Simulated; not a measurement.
# Lu2I2O2, PBE: a self-consistent calculation at fixed positions

Program: an electronic-structure code (development build), plane waves with its own PAW datasets. The cell is strained, with displaced atoms. It was generated, and needn't be a real material.

## Input

Lengths are in Å, energies in eV and positions fractional. Keys for the starting density, mixing and convergence are left out.

```yaml
crystal:
  lattice:
    - [3.809522, 0.005034, -0.003785]
    - [0.005034, 3.800745, 0.00429]
    - [-0.009014, 0.010216, 9.045701]
  atoms:
    - { symbol: Lu, position: [0.684461, 0.766811, 0.384146] }
    - { symbol: Lu, position: [0.237247, 0.24276, 0.601386] }
    - { symbol: I, position: [0.256728, 0.228384, 0.185843] }
    - { symbol: I, position: [0.737674, 0.73193, 0.82513] }
    - { symbol: O, position: [0.755159, 0.239536, 0.507063] }
    - { symbol: O, position: [0.27362, 0.737357, 0.507624] }
kpoints:
  mp_grid: { grid: [5, 5, 2], shift: [0.5, 0.5, 0.5] }
magnetization:
  spin_polarized: false
scf:
  occupations: { method: fermi_dirac }
  lower_state_search: "off"
hamiltonian:
  pseudopotentials: { kind: paw }
  xc: pbe
basis:
  ecutwfc: 420
```

## Result

- Free energy: -45635.1335 eV per cell, -7605.8556 eV per atom (its zero depends on the PAW datasets)
- Energy extrapolated to zero smearing: -45635.1335 eV per cell
- Valence electrons: 96
- k-points at the start of the run: 25
- Spin: not polarised

Electrons near each atom are the smooth valence density's integral over a sphere (radii in Å: Lu 1.40, I 1.40, O 0.95). The spheres may overlap, only waves up to 11 Å⁻¹ are summed, and the values aren't ionic charges.

| Atom | Electrons |
|---|---|
| Lu 1 | 23.30 |
| Lu 2 | 23.37 |
| I 3 | 15.18 |
| I 4 | 15.14 |
| O 5 | 5.85 |
| O 6 | 5.90 |

Long-wave Fourier components of the smooth valence density, as its integral over the cell times exp(-iG·r), in electrons:

| h k l | d, Å | Re | Im |
|---|---|---|---|
| 0 0 1 | 9.046 | -34.8 | -1.52 |
| 0 0 2 | 4.523 | 2.19 | 1.01 |
| 1 0 0 | 3.809 | -8.27 | -1.50 |
| 0 1 0 | 3.801 | 3.13 | -0.05 |
| 1 0 -1 | 3.513 | 2.72 | -2.64 |
| 1 0 1 | 3.508 | 6.02 | 8.35 |
| 0 1 1 | 3.507 | 0.67 | -1.53 |
| 0 1 -1 | 3.501 | -4.82 | 5.31 |
| 0 0 3 | 3.015 | -12.8 | 5.50 |
| 1 0 -2 | 2.917 | 46.5 | 6.23 |
| 0 1 2 | 2.913 | -47.7 | -2.83 |
| 1 0 2 | 2.911 | -46.7 | -10.3 |
| 0 1 -2 | 2.906 | 47.8 | -1.19 |
| 1 1 0 | 2.694 | -40.9 | -9.61 |

This state isn't known to be the ground state.
